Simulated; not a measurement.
# Zr2Li2C2, r2SCAN: a self-consistent calculation at fixed positions

Program: an electronic-structure code (development build), plane waves with its own PAW datasets. The cell is a known structure type with other elements put in, at an estimated volume. It was generated, and needn't be a real material.

## Input

Lengths are in Å, energies in eV and positions fractional. Keys for the starting density, mixing and convergence are left out.

```yaml
crystal:
  lattice:
    - [3.793339, 0.0, 0.0]
    - [-1.89667, 3.285129, 0.0]
    - [0.0, 0.0, 6.153903]
  atoms:
    - { symbol: Zr, position: [0.3333, 0.6667, 0.0] }
    - { symbol: Zr, position: [0.6666, 0.3333, 0.5] }
    - { symbol: Li, position: [0.0, 0.0, 0.159] }
    - { symbol: Li, position: [0.0, 0.0, 0.659] }
    - { symbol: C, position: [0.3333, 0.6667, 0.391] }
    - { symbol: C, position: [0.6666, 0.3333, 0.891] }
kpoints:
  mp_grid: { grid: [6, 6, 3], shift: [0.0, 0.0, 0.5] }
magnetization:
  spin_polarized: false
scf:
  occupations: { method: fermi_dirac }
  lower_state_search: "off"
hamiltonian:
  pseudopotentials: { kind: paw }
  xc: r2scan
basis:
  ecutwfc: 500
```

## Result

- Free energy: -9302.4327 eV per cell, -1550.4055 eV per atom (its zero depends on the PAW datasets)
- Energy extrapolated to zero smearing: -9302.3826 eV per cell
- Valence electrons: 38
- k-points at the start of the run: 34
- Spin: not polarised

Electrons near each atom are the smooth valence density's integral over a sphere (radii in Å: Zr 1.40, Li 1.40, C 1.06). The spheres may overlap, only waves up to 11 Å⁻¹ are summed, and the values aren't ionic charges.

| Atom | Electrons |
|---|---|
| Zr 1 | 10.28 |
| Zr 2 | 10.28 |
| Li 3 | 3.26 |
| Li 4 | 3.26 |
| C 5 | 3.71 |
| C 6 | 3.71 |

Long-wave Fourier components of the smooth valence density, as its integral over the cell times exp(-iG·r), in electrons:

| h k l | d, Å | Re | Im |
|---|---|---|---|
| 0 1 0 | 3.285 | -5.33 | 0.00 |
| 1 0 0 | 3.285 | -5.33 | 0.00 |
| 1 -1 0 | 3.285 | -5.33 | 0.00 |
| 0 0 2 | 3.077 | 11.7 | 1.53 |
| 0 1 1 | 2.898 | 2.56 | 6.68 |
| 0 1 -1 | 2.898 | -2.56 | 6.68 |
| 1 0 1 | 2.898 | -2.56 | -6.68 |
| 1 0 -1 | 2.898 | 2.57 | -6.68 |
| 1 -1 1 | 2.898 | 2.56 | 6.68 |
| 1 -1 -1 | 2.898 | -2.57 | 6.68 |
| 0 1 2 | 2.246 | -5.55 | -4.29 |
| 0 1 -2 | 2.246 | -5.55 | 4.29 |
| 1 0 2 | 2.246 | -5.55 | -4.30 |
| 1 0 -2 | 2.246 | -5.55 | 4.29 |

This state isn't known to be the ground state.
